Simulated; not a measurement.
# Sb2Cd2Br2S4, r2SCAN: a self-consistent calculation at fixed positions

Program: an electronic-structure code (development build), plane waves with its own PAW datasets. The cell is a known structure type with other elements put in, at an estimated volume, with no exact symmetry. It was generated, and needn't be a real material.

## Input

Lengths are in Å, energies in eV and positions fractional. Keys for the starting density, mixing and convergence are left out.

```yaml
crystal:
  lattice:
    - [0.0077077, 4.08535121, -0.00401299]
    - [6.8272439, -2.02999197, 0.03249721]
    - [0.15209829, 0.01022659, -10.15080419]
  atoms:
    - { symbol: Sb, position: [0.243479, 0.587616, 0.331042] }
    - { symbol: Sb, position: [0.715285, 0.448885, 0.694222] }
    - { symbol: Cd, position: [0.992562, 0.017563, 0.994228] }
    - { symbol: Cd, position: [0.002458, 0.002161, 0.507361] }
    - { symbol: Br, position: [0.313677, 0.726567, 0.922073] }
    - { symbol: Br, position: [0.622852, 0.297781, 0.088601] }
    - { symbol: S, position: [0.336464, 0.70894, 0.552203] }
    - { symbol: S, position: [0.639184, 0.322785, 0.41941] }
    - { symbol: S, position: [0.886634, 0.873862, 0.258898] }
    - { symbol: S, position: [0.071384, 0.185305, 0.7524] }
kpoints:
  mp_grid: { grid: [5, 3, 2], shift: [0.5, 0.5, 0.0] }
magnetization:
  spin_polarized: false
scf:
  occupations: { method: fermi_dirac }
  lower_state_search: "off"
hamiltonian:
  pseudopotentials: { kind: paw }
  xc: r2scan
basis:
  ecutwfc: 500
```

## Result

- Free energy: -38748.2092 eV per cell, -3874.8209 eV per atom (its zero depends on the PAW datasets)
- Energy extrapolated to zero smearing: -38748.2090 eV per cell
- Valence electrons: 108
- k-points at the start of the run: 16
- Spin: not polarised

Electrons near each atom are the smooth valence density's integral over a sphere (radii in Å: Sb 1.40, Cd 1.40, Br 1.40, S 1.32). The spheres may overlap, only waves up to 11 Å⁻¹ are summed, and the values aren't ionic charges.

| Atom | Electrons |
|---|---|
| Sb 1 | 12.83 |
| Sb 2 | 12.67 |
| Cd 3 | 18.42 |
| Cd 4 | 18.46 |
| Br 5 | 6.03 |
| Br 6 | 6.02 |
| S 7 | 5.31 |
| S 8 | 5.12 |
| S 9 | 5.14 |
| S 10 | 5.18 |

Long-wave Fourier components of the smooth valence density, as the integral over the cell of the density times exp(-iG·r), in electrons:

| h k l | d, Å | Re | Im |
|---|---|---|---|
| 0 0 1 | 10.151 | -10.8 | 1.11 |
| 0 1 0 | 6.831 | 12.1 | -0.01 |
| 0 1 1 | 5.695 | 18.0 | -4.79 |
| 0 1 -1 | 5.640 | 1.52 | -3.30 |
| 0 0 2 | 5.076 | 20.7 | 3.50 |
| 0 1 2 | 4.095 | 27.6 | -1.25 |
| 0 1 -2 | 4.054 | 46.0 | 1.47 |
| 1 0 0 | 3.918 | 26.3 | -0.26 |
| 1 -1 0 | 3.910 | 20.7 | 0.54 |
| 1 0 1 | 3.661 | -8.64 | 2.51 |
| 1 -1 -1 | 3.650 | -7.22 | -2.57 |
| 1 0 -1 | 3.649 | 9.25 | 1.33 |
| 1 -1 1 | 3.647 | 10.8 | 4.61 |
| 0 2 0 | 3.415 | 27.4 | -3.60 |

This state isn't known to be the ground state.
